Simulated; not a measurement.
# Fe3O8ClPb4, PBE: a self-consistent calculation at fixed positions

Program: an electronic-structure code (development build), plane waves with its own PAW datasets. The cell is strained, with displaced atoms. It was generated, and needn't be a real material.

## Input

Lengths are in Å, energies in eV and positions fractional. Keys for the starting density, mixing and convergence are left out.

```yaml
crystal:
  lattice:
    - [3.816138, 0.003976, 0.022975]
    - [0.003976, 3.895809, -0.035956]
    - [0.089835, -0.140591, 15.552777]
  atoms:
    - { symbol: Fe, position: [0.033429, 0.031914, 0.505144] }
    - { symbol: O, position: [0.975441, 0.508055, 0.484266] }
    - { symbol: O, position: [0.478363, 0.996769, 0.487251] }
    - { symbol: Cl, position: [0.006694, 0.032496, 0.006167] }
    - { symbol: Pb, position: [0.530244, 0.493546, 0.131192] }
    - { symbol: Pb, position: [0.499031, 0.536907, 0.881642] }
    - { symbol: Pb, position: [0.531588, 0.49046, 0.373237] }
    - { symbol: Pb, position: [0.546514, 0.491648, 0.631105] }
    - { symbol: Fe, position: [0.001846, 0.012582, 0.250544] }
    - { symbol: Fe, position: [0.042603, 0.98918, 0.756714] }
    - { symbol: O, position: [0.982606, 0.041416, 0.370433] }
    - { symbol: O, position: [0.9903, 0.941613, 0.634945] }
    - { symbol: O, position: [0.043769, 0.528396, 0.218497] }
    - { symbol: O, position: [0.542703, 0.975593, 0.21018] }
    - { symbol: O, position: [0.019786, 0.517783, 0.774537] }
    - { symbol: O, position: [0.536373, 0.967179, 0.777889] }
kpoints:
  mp_grid: { grid: [5, 5, 2], shift: [0.5, 0.5, 0.5] }
magnetization:
  spin_polarized: false
scf:
  occupations: { method: fermi_dirac }
  lower_state_search: "off"
hamiltonian:
  pseudopotentials: { kind: paw }
  xc: pbe
basis:
  ecutwfc: 420
```

## Result

- Free energy: -66680.5366 eV per cell, -4167.5335 eV per atom (its zero depends on the PAW datasets)
- Energy extrapolated to zero smearing: -66680.2511 eV per cell
- Valence electrons: 159
- k-points at the start of the run: 25
- Spin: not polarised

Electrons near each atom are the smooth valence density's integral over a sphere (radii in Å: Fe 1.40, O 0.95, Cl 1.28, Pb 1.40). The spheres may overlap, only waves up to 11 Å⁻¹ are summed, and the values aren't ionic charges.

| Atom | Electrons |
|---|---|
| Fe 1 | 16.55 |
| O 2 | 5.60 |
| O 3 | 5.66 |
| Cl 4 | 6.17 |
| Pb 5 | 12.00 |
| Pb 6 | 11.83 |
| Pb 7 | 11.83 |
| Pb 8 | 11.76 |
| Fe 9 | 16.26 |
| Fe 10 | 16.44 |
| O 11 | 5.60 |
| O 12 | 5.59 |
| O 13 | 5.64 |
| O 14 | 5.67 |
| O 15 | 5.63 |
| O 16 | 5.64 |

Long-wave Fourier components of the smooth valence density, as its integral over the cell times exp(-iG·r), in electrons:

| h k l | d, Å | Re | Im |
|---|---|---|---|
| 0 0 1 | 15.550 | -23.1 | -1.09 |
| 0 0 2 | 7.775 | -20.8 | 0.76 |
| 0 0 3 | 5.183 | -22.4 | -2.58 |
| 0 1 0 | 3.895 | 15.3 | 1.20 |
| 0 0 4 | 3.888 | 20.0 | 5.06 |
| 1 0 0 | 3.816 | 16.1 | 1.18 |
| 0 1 -1 | 3.795 | -7.99 | 2.71 |
| 0 1 1 | 3.762 | -19.4 | 4.37 |
| 1 0 1 | 3.716 | -11.4 | 0.26 |
| 1 0 -1 | 3.696 | -18.5 | -0.32 |
| 0 1 -2 | 3.509 | -8.48 | -5.57 |
| 0 1 2 | 3.457 | -7.41 | -5.67 |
| 1 0 2 | 3.442 | -6.23 | 0.04 |
| 1 0 -2 | 3.410 | -10.5 | -0.16 |

This state isn't known to be the ground state.
